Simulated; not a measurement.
# Ho8In4, PBE: a self-consistent calculation at fixed positions

Program: an electronic-structure code (development build), plane waves with its own PAW datasets. The cell is strained, with displaced atoms. It was generated, and needn't be a real material.

## Input

Lengths are in Å, energies in eV and positions fractional. Keys for the starting density, mixing and convergence are left out.

```yaml
crystal:
  lattice:
    - [8.00327, 4.665941, 0.094833]
    - [-2.685341, 4.696397, 0.000947]
    - [0.058796, 0.035316, 6.764903]
  atoms:
    - { symbol: Ho, position: [0.000763, 0.982279, 0.992723] }
    - { symbol: Ho, position: [0.51632, 0.453675, 0.993158] }
    - { symbol: Ho, position: [0.019942, 0.938592, 0.504253] }
    - { symbol: Ho, position: [0.454406, 0.525838, 0.526932] }
    - { symbol: Ho, position: [0.173638, 0.479689, 0.749471] }
    - { symbol: Ho, position: [0.70912, 0.015198, 0.792834] }
    - { symbol: Ho, position: [0.323018, 0.00824, 0.260492] }
    - { symbol: Ho, position: [0.804254, 0.447167, 0.250649] }
    - { symbol: In, position: [0.190258, 0.528199, 0.258452] }
    - { symbol: In, position: [0.662062, 0.021736, 0.25343] }
    - { symbol: In, position: [0.310642, 0.036746, 0.761606] }
    - { symbol: In, position: [0.86277, 0.504358, 0.745925] }
kpoints:
  mp_grid: { grid: [2, 4, 3], shift: [0.5, 0.0, 0.5] }
magnetization:
  spin_polarized: false
scf:
  occupations: { method: fermi_dirac }
  lower_state_search: "off"
hamiltonian:
  pseudopotentials: { kind: paw }
  xc: pbe
basis:
  ecutwfc: 420
```

## Result

- Free energy: -112930.2254 eV per cell, -9410.8521 eV per atom (its zero depends on the PAW datasets)
- Energy extrapolated to zero smearing: -112927.5886 eV per cell
- Valence electrons: 220
- k-points at the start of the run: 12
- Spin: not polarised

Electrons near each atom are the smooth valence density's integral over a sphere (radii in Å: Ho 1.40, In 1.40). The spheres may overlap, only waves up to 11 Å⁻¹ are summed, and the values aren't ionic charges.

| Atom | Electrons |
|---|---|
| Ho 1 | 18.98 |
| Ho 2 | 18.97 |
| Ho 3 | 18.98 |
| Ho 4 | 18.98 |
| Ho 5 | 19.11 |
| Ho 6 | 18.99 |
| Ho 7 | 19.01 |
| Ho 8 | 18.99 |
| In 9 | 11.60 |
| In 10 | 11.63 |
| In 11 | 11.62 |
| In 12 | 11.61 |

Long-wave Fourier components of the smooth valence density, as its integral over the cell times exp(-iG·r), in electrons:

| h k l | d, Å | Re | Im |
|---|---|---|---|
| 1 0 0 | 9.262 | 4.20 | -6.70 |
| 0 0 1 | 6.764 | 3.57 | 4.74 |
| 1 0 1 | 5.516 | -0.18 | 22.4 |
| 1 0 -1 | 5.410 | -3.90 | 5.80 |
| 0 1 0 | 5.410 | 0.36 | -6.07 |
| 1 1 0 | 4.689 | 27.4 | 13.9 |
| 1 -1 0 | 4.654 | 13.9 | -7.88 |
| 2 0 0 | 4.631 | -4.76 | 4.36 |
| 0 1 1 | 4.225 | 5.24 | -16.2 |
| 0 1 -1 | 4.224 | 6.71 | -8.25 |
| 1 1 1 | 3.872 | -25.8 | -2.53 |
| 2 0 1 | 3.858 | 11.3 | -3.61 |
| 1 -1 1 | 3.852 | -23.1 | 9.94 |
| 1 1 -1 | 3.834 | 26.4 | 7.77 |

This state isn't known to be the ground state.
